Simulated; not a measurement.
# F6K2Ti, a composed functional: a self-consistent calculation at fixed positions

Program: an electronic-structure code (development build), plane waves with its own PAW datasets. The cell is a known structure type with other elements put in, then strained and with its atoms displaced. It was generated, and needn't be a real material.

## Input

Lengths are in Å, energies in eV and positions fractional. Keys for the starting density, mixing and convergence are left out.

```yaml
crystal:
  lattice:
    - [-0.0245, 4.070083, 4.114569]
    - [4.151535, -0.071104, 4.161172]
    - [4.157826, 4.122978, -0.077395]
  atoms:
    - { symbol: F, position: [0.764125, 0.241974, 0.238437] }
    - { symbol: F, position: [0.236423, 0.763319, 0.243198] }
    - { symbol: F, position: [0.240971, 0.761945, 0.761732] }
    - { symbol: F, position: [0.759134, 0.244861, 0.764685] }
    - { symbol: F, position: [0.240305, 0.232123, 0.759123] }
    - { symbol: F, position: [0.742768, 0.757029, 0.252497] }
    - { symbol: K, position: [0.257205, 0.236724, 0.250381] }
    - { symbol: K, position: [0.74427, 0.736087, 0.769922] }
    - { symbol: Ti, position: [0.987518, 0.014956, 0.986834] }
kpoints:
  mp_grid: { grid: [4, 4, 4], shift: [0.5, 0.0, 0.5] }
magnetization:
  spin_polarized: false
scf:
  occupations: { method: gaussian, width: 0.071 }
  lower_state_search: "off"
hamiltonian:
  pseudopotentials: { kind: paw }
  xc: { exchange: { rpbe: 0.66, rpw86: 0.34 }, correlation: pbe }
basis:
  ecutwfc: 420
```

## Result

- Free energy: -10487.1623 eV per cell, -1165.2403 eV per atom (its zero depends on the PAW datasets)
- Energy extrapolated to zero smearing: -10487.1623 eV per cell
- Valence electrons: 72
- k-points at the start of the run: 32
- Spin: not polarised

Electrons near each atom are the smooth valence density's integral over a sphere (radii in Å: F 0.96, K 1.40, Ti 1.40). The spheres may overlap, only waves up to 11 Å⁻¹ are summed, and the values aren't ionic charges.

| Atom | Electrons |
|---|---|
| F 1 | 6.67 |
| F 2 | 6.66 |
| F 3 | 6.67 |
| F 4 | 6.70 |
| F 5 | 6.68 |
| F 6 | 6.65 |
| K 7 | 7.82 |
| K 8 | 7.82 |
| Ti 9 | 11.39 |

Long-wave Fourier components of the smooth valence density, as its integral over the cell times exp(-iG·r), in electrons:

| h k l | d, Å | Re | Im |
|---|---|---|---|
| 0 0 1 | 4.854 | 12.1 | 0.56 |
| 0 1 0 | 4.845 | 11.7 | -0.75 |
| 1 0 0 | 4.772 | 10.5 | 0.67 |
| 1 1 1 | 4.735 | 11.5 | 0.53 |
| 1 1 0 | 4.175 | 8.54 | -2.76 |
| 0 1 1 | 4.167 | 8.53 | -0.88 |
| 1 0 1 | 4.131 | 8.48 | 2.38 |
| 0 1 -1 | 2.981 | 6.07 | -0.64 |
| 1 0 -1 | 2.960 | 6.17 | 0.16 |
| 1 -1 0 | 2.940 | 6.06 | 0.12 |
| 1 2 1 | 2.938 | 6.20 | -0.32 |
| 1 1 2 | 2.927 | 6.13 | 1.71 |
| 2 1 1 | 2.893 | 6.04 | -0.24 |
| 1 1 -1 | 2.540 | 5.56 | -0.91 |

This state isn't known to be the ground state.
